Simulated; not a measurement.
# Se8La4Cu4, r2SCAN: a self-consistent calculation at fixed positions

Program: an electronic-structure code (development build), plane waves with its own PAW datasets. The cell is strained, with displaced atoms. It was generated, and needn't be a real material.

## Input

Lengths are in Å, energies in eV and positions fractional. Keys for the starting density, mixing and convergence are left out.

```yaml
crystal:
  lattice:
    - [6.874255, -0.000261, 0.000262]
    - [-0.00029, 7.647847, 0.002053]
    - [-0.957664, 0.001971, 7.204277]
  atoms:
    - { symbol: Se, position: [0.579811, 0.277226, 0.006864] }
    - { symbol: Se, position: [0.421727, 0.777502, 0.494319] }
    - { symbol: Se, position: [0.415617, 0.725463, 0.997231] }
    - { symbol: Se, position: [0.583189, 0.227763, 0.49338] }
    - { symbol: La, position: [0.304479, 0.051691, 0.196273] }
    - { symbol: La, position: [0.677476, 0.54574, 0.304041] }
    - { symbol: La, position: [0.68885, 0.9504, 0.809136] }
    - { symbol: La, position: [0.303397, 0.449935, 0.699167] }
    - { symbol: Se, position: [0.094032, 0.379465, 0.267196] }
    - { symbol: Se, position: [0.905522, 0.895056, 0.233544] }
    - { symbol: Se, position: [0.903919, 0.615841, 0.717273] }
    - { symbol: Se, position: [0.09246, 0.104242, 0.77121] }
    - { symbol: Cu, position: [0.070261, 0.660889, 0.048223] }
    - { symbol: Cu, position: [0.924819, 0.156638, 0.447085] }
    - { symbol: Cu, position: [0.923772, 0.333626, 0.954465] }
    - { symbol: Cu, position: [0.074017, 0.840025, 0.545668] }
kpoints:
  mp_grid: { grid: [3, 3, 3], shift: [0.0, 0.5, 0.5] }
magnetization:
  spin_polarized: false
scf:
  occupations: { method: fermi_dirac }
  lower_state_search: "off"
hamiltonian:
  pseudopotentials: { kind: paw }
  xc: r2scan
basis:
  ecutwfc: 500
```

## Result

- Free energy: -95433.1132 eV per cell, -5964.5696 eV per atom (its zero depends on the PAW datasets)
- Energy extrapolated to zero smearing: -95433.1131 eV per cell
- Valence electrons: 248
- k-points at the start of the run: 14
- Spin: not polarised

Electrons near each atom are the smooth valence density's integral over a sphere (radii in Å: Se 1.40, La 1.40, Cu 1.40). The spheres may overlap, only waves up to 11 Å⁻¹ are summed, and the values aren't ionic charges.

| Atom | Electrons |
|---|---|
| Se 1 | 15.23 |
| Se 2 | 15.22 |
| Se 3 | 15.23 |
| Se 4 | 15.23 |
| La 5 | 8.14 |
| La 6 | 8.15 |
| La 7 | 8.12 |
| La 8 | 8.11 |
| Se 9 | 15.17 |
| Se 10 | 15.19 |
| Se 11 | 15.15 |
| Se 12 | 15.17 |
| Cu 13 | 18.40 |
| Cu 14 | 18.52 |
| Cu 15 | 18.44 |
| Cu 16 | 18.51 |

Long-wave Fourier components of the smooth valence density, as the integral over the cell of the density times exp(-iG·r), in electrons:

| h k l | d, Å | Re | Im |
|---|---|---|---|
| 0 1 0 | 7.648 | 2.40 | -0.77 |
| 0 0 1 | 7.204 | -0.54 | -2.95 |
| 1 0 0 | 6.814 | 48.6 | 0.53 |
| 1 0 -1 | 5.312 | -1.02 | -1.59 |
| 0 1 1 | 5.245 | -31.5 | -2.18 |
| 0 1 -1 | 5.243 | -25.4 | -1.21 |
| 1 -1 0 | 5.088 | -22.0 | 0.25 |
| 1 1 0 | 5.088 | 27.5 | -0.45 |
| 1 0 1 | 4.654 | 0.12 | -0.42 |
| 1 -1 -1 | 4.364 | -28.0 | 1.69 |
| 1 1 -1 | 4.362 | -25.4 | 1.00 |
| 1 1 1 | 3.976 | -13.9 | -1.98 |
| 1 -1 1 | 3.975 | -13.8 | 1.33 |
| 0 2 0 | 3.824 | -49.0 | 0.61 |

This state isn't known to be the ground state.
